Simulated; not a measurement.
# PrSe, PBE0: a self-consistent calculation at fixed positions

Program: an electronic-structure code (development build), plane waves with its own PAW datasets. The cell is a known structure type with other elements put in, at an estimated volume. It was generated, and needn't be a real material.

## Input

Lengths are in Å, energies in eV and positions fractional. Keys for the starting density, mixing and convergence are left out.

```yaml
crystal:
  lattice:
    - [0.0, 3.025245, 3.025245]
    - [3.025245, 0.0, 3.025245]
    - [3.025245, 3.025245, 0.0]
  atoms:
    - { symbol: Pr, position: [0.0, 0.0, 0.0] }
    - { symbol: Se, position: [0.5, 0.5, 0.5] }
kpoints:
  mp_grid: { grid: [3, 3, 3], shift: [0, 0, 0] }
magnetization:
  spin_polarized: false
scf:
  occupations: { method: cold, width: 0.0305 }
hamiltonian:
  pseudopotentials: { kind: paw }
  xc: pbe0
basis:
  ecutwfc: 420
```

## Result

The hybrid ran on the mesh above. Its free energy and density were then corrected to a 5×5×5 mesh, by adding the change that a PBE run showed between the two meshes.

- Free energy: -12409.3166 eV per cell, -6204.6583 eV per atom (its zero depends on the PAW datasets)
- Valence electrons: 29
- Spin: not polarised

Electrons near each atom are the smooth valence density's integral over a sphere (radii in Å: Pr 1.40, Se 1.40). The spheres may overlap, only waves up to 11 Å⁻¹ are summed, and the values aren't ionic charges.

| Atom | Electrons |
|---|---|
| Pr 1 | 10.34 |
| Se 2 | 15.17 |

Long-wave Fourier components of the smooth valence density, as its integral over the cell times exp(-iG·r), in electrons:

| h k l | d, Å | Re | Im |
|---|---|---|---|
| 0 0 1 | 3.493 | -5.23 | 0.00 |
| 0 1 0 | 3.493 | -5.23 | 0.00 |
| 1 0 0 | 3.493 | -5.23 | 0.00 |
| 1 1 1 | 3.493 | -5.23 | 0.00 |
| 0 1 1 | 3.025 | 16.5 | 0.00 |
| 1 0 1 | 3.025 | 16.5 | 0.00 |
| 1 1 0 | 3.025 | 16.6 | 0.00 |
| 0 1 -1 | 2.139 | 11.2 | 0.00 |
| 1 0 -1 | 2.139 | 11.2 | 0.00 |
| 1 1 2 | 2.139 | 11.2 | 0.00 |
| 1 2 1 | 2.139 | 11.2 | 0.00 |
| 1 -1 0 | 2.139 | 11.2 | 0.00 |
| 2 1 1 | 2.139 | 11.2 | 0.00 |
| 0 1 2 | 1.824 | -5.24 | 0.00 |

A later search on this cell and these settings reached a state 162 meV per atom lower, so the state above isn't the ground state.
